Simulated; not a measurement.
# Co3Ge, r2SCAN with spin-orbit coupling: a self-consistent calculation at fixed positions

Program: an electronic-structure code (development build), plane waves with its own PAW datasets. The cell is a known structure type with other elements put in, then strained and with its atoms displaced. It was generated, and needn't be a real material.

## Input

Lengths are in Å, energies in eV and positions fractional. Keys for the starting density, mixing and convergence are left out.

```yaml
crystal:
  lattice:
    - [3.625296, 0.055378, -0.016415]
    - [0.055378, 3.620515, 0.03889]
    - [-0.016415, 0.03889, 3.559625]
  atoms:
    - { symbol: Co, position: [0.938533, 0.547849, 0.472624], spin: 3, spin_axis: [-0.00461, 0.01092, 0.99993] }
    - { symbol: Co, position: [0.50817, 0.928654, 0.47638], spin: 3, spin_axis: [-0.00461, 0.01092, 0.99993] }
    - { symbol: Co, position: [0.525984, 0.473344, 0.918131], spin: 3, spin_axis: [-0.00461, 0.01092, 0.99993] }
    - { symbol: Ge, position: [0.048627, 0.99231, 0.0019] }
kpoints:
  mp_grid: { grid: [5, 5, 5], shift: [0.0, 0.5, 0.0] }
magnetization:
  noncollinear: true
  spin_orbit: true
scf:
  occupations: { method: fermi_dirac }
hamiltonian:
  pseudopotentials: { kind: paw_fr }
  xc: r2scan
basis:
  ecutwfc: 500
```

## Result

- Free energy: -19689.4125 eV per cell, -4922.3531 eV per atom (its zero depends on the PAW datasets)
- Energy extrapolated to zero smearing: -19689.3478 eV per cell
- Valence electrons: 65
- k-points at the start of the run: 125
- Spin: spinor wavefunctions
- Total spin moment of the cell: about (0.0, 0.1, 4.6) μB

Electrons near each atom are the smooth valence density's integral over a sphere (radii in Å: Co 1.39, Ge 1.40). The spheres may overlap, only waves up to 11 Å⁻¹ are summed, and the values aren't ionic charges. The spin moments are the program's own, under a smooth weight round each atom that overlaps its neighbours', so an atom can show some of a neighbour's spin and they needn't add up to the total.

| Atom | Electrons | Spin moment (x, y, z), μB |
|---|---|---|
| Co 1 | 17.27 | -0.01, 0.02, 1.61 |
| Co 2 | 17.27 | -0.01, 0.02, 1.60 |
| Co 3 | 17.05 | -0.01, 0.02, 1.58 |
| Ge 4 | 13.39 | 0.00, 0.00, -0.03 |

Long-wave Fourier components of the smooth valence density, as its integral over the cell times exp(-iG·r), in electrons:

| h k l | d, Å | Re | Im |
|---|---|---|---|
| 1 0 0 | 3.624 | -4.39 | 4.91 |
| 0 1 0 | 3.619 | -3.64 | 8.28 |
| 0 0 1 | 3.559 | -4.50 | 2.23 |
| 1 1 0 | 2.601 | -2.09 | -7.71 |
| 0 1 1 | 2.566 | 1.75 | -15.0 |
| 1 0 -1 | 2.551 | -0.49 | -0.06 |
| 1 0 1 | 2.527 | -0.76 | -11.6 |
| 1 -1 0 | 2.522 | 0.13 | -8.53 |
| 0 1 -1 | 2.510 | -2.78 | -4.19 |
| 1 1 1 | 2.109 | 34.2 | 10.6 |
| 1 1 -1 | 2.091 | 35.4 | -5.11 |
| 1 -1 -1 | 2.079 | 30.0 | -11.0 |
| 1 -1 1 | 2.037 | 31.8 | 3.12 |
| 2 0 0 | 1.812 | 28.6 | -1.43 |

This state isn't known to be the ground state.
